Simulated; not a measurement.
# Sb2Sm2, LDA: a self-consistent calculation at fixed positions

Program: an electronic-structure code (development build), plane waves with its own PAW datasets. The cell is strained, with displaced atoms. It was generated, and needn't be a real material.

## Input

Lengths are in Å, energies in eV and positions fractional. Keys for the starting density, mixing and convergence are left out.

```yaml
crystal:
  lattice:
    - [-3.090648, 0.099781, 3.16336]
    - [3.072501, -0.005994, 3.145213]
    - [-0.105775, 6.294438, 0.093788]
  atoms:
    - { symbol: Sb, position: [0.043057, 0.051541, 0.961336] }
    - { symbol: Sb, position: [0.429527, 0.468125, 0.49177] }
    - { symbol: Sm, position: [0.032697, 0.020081, 0.524568], spin: 5, spin_axis: [-0.0168, 0.99975, 0.0149] }
    - { symbol: Sm, position: [0.5377, 0.425417, 0.015802], spin: -5, spin_axis: [-0.0168, 0.99975, 0.0149] }
kpoints:
  mp_grid: { grid: [4, 4, 3], shift: [0.0, 0.0, 0.5] }
magnetization:
  noncollinear: true
  spin_orbit: false
scf:
  occupations: { method: gaussian, width: 0.0757 }
hamiltonian:
  pseudopotentials: { kind: paw }
  xc: lda
basis:
  ecutwfc: 420
```

## Result

- Free energy: -28770.3994 eV per cell, -7192.5999 eV per atom (its zero depends on the PAW datasets)
- Energy extrapolated to zero smearing: -28770.3625 eV per cell
- Valence electrons: 62
- k-points at the start of the run: 26
- Spin: spinor wavefunctions
- Total spin moment of the cell: about (0.0, -0.1, 0.0) μB

Electrons near each atom are the smooth valence density's integral over a sphere (radii in Å: Sb 1.40, Sm 1.40). The spheres may overlap, only waves up to 11 Å⁻¹ are summed, and the values aren't ionic charges. The spin moments are the program's own, under a smooth weight round each atom that overlaps its neighbours', so an atom can show some of a neighbour's spin and they needn't add up to the total.

| Atom | Electrons | Spin moment (x, y, z), μB |
|---|---|---|
| Sb 1 | 13.41 | 0.00, 0.01, 0.00 |
| Sb 2 | 13.35 | 0.00, -0.02, 0.00 |
| Sm 3 | 13.89 | -0.09, 5.17, 0.08 |
| Sm 4 | 13.83 | 0.09, -5.20, -0.08 |

Long-wave Fourier components of the smooth valence density, as its integral over the cell times exp(-iG·r), in electrons:

| h k l | d, Å | Re | Im |
|---|---|---|---|
| 0 0 1 | 6.290 | -0.29 | 3.24 |
| 1 0 0 | 4.418 | 0.78 | -7.73 |
| 0 1 0 | 4.396 | 0.82 | -12.7 |
| 1 0 1 | 3.694 | 0.12 | 11.8 |
| 0 1 -1 | 3.609 | 0.06 | -9.83 |
| 0 1 1 | 3.597 | 0.90 | 0.88 |
| 1 0 -1 | 3.541 | -1.77 | 0.79 |
| 1 1 0 | 3.153 | 32.5 | -0.51 |
| 0 0 2 | 3.145 | 35.0 | 0.78 |
| 1 -1 0 | 3.080 | 33.6 | -3.77 |
| 1 1 1 | 2.853 | 2.38 | -3.41 |
| 1 -1 1 | 2.804 | -2.29 | -3.94 |
| 1 1 -1 | 2.786 | -1.61 | -6.82 |
| 1 -1 -1 | 2.730 | -1.39 | -8.16 |

This state isn't known to be the ground state. An open f shell has many self-consistent states, and a run often ends in a higher one.
